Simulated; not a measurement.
# PrAg2, a composed functional: a self-consistent calculation at fixed positions

Program: an electronic-structure code (development build), plane waves with its own PAW datasets. The cell is a known structure type with other elements put in, at an estimated volume. It was generated, and needn't be a real material.

## Input

Lengths are in Å, energies in eV and positions fractional. Keys for the starting density, mixing and convergence are left out.

```yaml
crystal:
  lattice:
    - [0.0, 3.78914793, 0.0]
    - [3.78914793, 0.0, 0.0]
    - [1.89457447, 1.89457447, -4.73075374]
  atoms:
    - { symbol: Pr, position: [0.0, 0.0, 0.0], spin: 2.0 }
    - { symbol: Ag, position: [0.333, 0.333, 0.334], spin: 0.0 }
    - { symbol: Ag, position: [0.667, 0.667, 0.666], spin: 0.0 }
kpoints:
  mp_grid: { grid: [3, 3, 2], shift: [0, 0, 0] }
magnetization:
  spin_polarized: true
scf:
  occupations: { method: fermi_dirac }
hamiltonian:
  pseudopotentials: { kind: paw }
  xc: { exchange: pbe, correlation: pbe, exx: { coeff: 0.075 } }
basis:
  ecutwfc: 420
```

## Result

The hybrid ran on the mesh above. Its free energy and density were then corrected to a 5×5×4 mesh, by adding the change that a PBE run showed between the two meshes.

- Free energy: -22118.2532 eV per cell, -7372.7511 eV per atom (its zero depends on the PAW datasets)
- Valence electrons: 51
- k-points at the start of the run: 8
- Spin: collinear
- Total spin moment of the cell: about 2.2 μB

Electrons near each atom are the smooth valence density's integral over a sphere (radii in Å: Pr 1.40, Ag 1.40). The spheres may overlap, only waves up to 11 Å⁻¹ are summed, and the values aren't ionic charges. The spin moments are the program's own, from other spheres that don't overlap.

| Atom | Electrons | Spin moment, μB |
|---|---|---|
| Pr 1 | 10.43 | 2.07 |
| Ag 2 | 18.10 | -0.01 |
| Ag 3 | 18.10 | -0.01 |

Long-wave Fourier components of the smooth valence density, as the integral over the cell of the density times exp(-iG·r), in electrons:

| h k l | d, Å | Re | Im |
|---|---|---|---|
| 0 0 1 | 4.731 | -7.19 | 0.00 |
| 0 1 0 | 3.518 | -7.17 | 0.00 |
| 0 1 1 | 3.518 | -7.18 | 0.00 |
| 1 0 0 | 3.518 | -7.17 | 0.00 |
| 1 0 1 | 3.518 | -7.18 | 0.00 |
| 1 1 1 | 2.679 | 27.7 | 0.00 |
| 1 -1 0 | 2.679 | 27.7 | 0.00 |
| 0 1 -1 | 2.424 | 24.8 | 0.00 |
| 1 0 -1 | 2.424 | 24.8 | 0.00 |
| 0 1 2 | 2.424 | 24.8 | 0.00 |
| 1 0 2 | 2.424 | 24.8 | 0.00 |
| 0 0 2 | 2.365 | -6.37 | 0.00 |
| 1 1 0 | 2.331 | -6.35 | 0.00 |
| 1 1 2 | 2.331 | -6.40 | 0.00 |

This state isn't known to be the ground state. The atoms' spin moments are those before the correction to the finer mesh. A hybrid can settle in a wrong state on a partly filled d or f shell, so these values are doubtful.
